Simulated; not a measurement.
# IrSi3La, PBE: a self-consistent calculation at fixed positions

Program: an electronic-structure code (development build), plane waves with its own PAW datasets. The cell matches entry 1542191 of the Crystallography Open Database, at 0.988 times its volume per atom.

## Input

Lengths are in Å, energies in eV and positions fractional. Keys for the starting density, mixing and convergence are left out.

```yaml
crystal:
  lattice:
    - [0.0, 4.264233, 0.0]
    - [4.264233, 0.0, 0.0]
    - [2.132117, 2.132117, -4.89859]
  atoms:
    - { symbol: Ir, position: [0.0, 0.0, 0.0] }
    - { symbol: Si, position: [0.7599, 0.7599, 0.4802] }
    - { symbol: Si, position: [0.6088, 0.1088, 0.7824] }
    - { symbol: Si, position: [0.1088, 0.6088, 0.7824] }
    - { symbol: La, position: [0.3455, 0.3455, 0.309] }
kpoints:
  mp_grid: { grid: [5, 5, 4], shift: [0.5, 0.5, 0.0] }
magnetization:
  spin_polarized: false
scf:
  occupations: { method: fermi_dirac }
  lower_state_search: "off"
hamiltonian:
  pseudopotentials: { kind: paw }
  xc: pbe
basis:
  ecutwfc: 420
```

## Result

- Free energy: -20097.1225 eV per cell, -4019.4245 eV per atom (its zero depends on the PAW datasets)
- Energy extrapolated to zero smearing: -20097.0964 eV per cell
- Valence electrons: 40
- k-points at the start of the run: 33
- Spin: not polarised

Electrons near each atom are the smooth valence density's integral over a sphere (radii in Å: Ir 1.40, Si 1.40, La 1.40). The spheres may overlap, only waves up to 11 Å⁻¹ are summed, and the values aren't ionic charges.

| Atom | Electrons |
|---|---|
| Ir 1 | 16.40 |
| Si 2 | 3.65 |
| Si 3 | 3.66 |
| Si 4 | 3.66 |
| La 5 | 8.28 |

Long-wave Fourier components of the smooth valence density, as its integral over the cell times exp(-iG·r), in electrons:

| h k l | d, Å | Re | Im |
|---|---|---|---|
| 0 0 1 | 4.899 | 9.65 | -2.21 |
| 0 1 0 | 3.910 | 9.18 | -2.92 |
| 0 1 1 | 3.910 | 9.18 | 2.92 |
| 1 0 0 | 3.910 | 9.18 | -2.92 |
| 1 0 1 | 3.910 | 9.18 | 2.92 |
| 1 1 1 | 3.015 | 12.9 | 0.00 |
| 1 -1 0 | 3.015 | 12.9 | 0.00 |
| 0 1 2 | 2.593 | 11.2 | 1.34 |
| 0 1 -1 | 2.593 | 11.2 | -1.34 |
| 1 0 -1 | 2.593 | 11.2 | -1.34 |
| 1 0 2 | 2.593 | 11.2 | 1.34 |
| 1 1 0 | 2.568 | 6.43 | 3.94 |
| 1 -1 -1 | 2.568 | 6.43 | 3.94 |
| 1 1 2 | 2.568 | 6.43 | -3.94 |

This state isn't known to be the ground state.
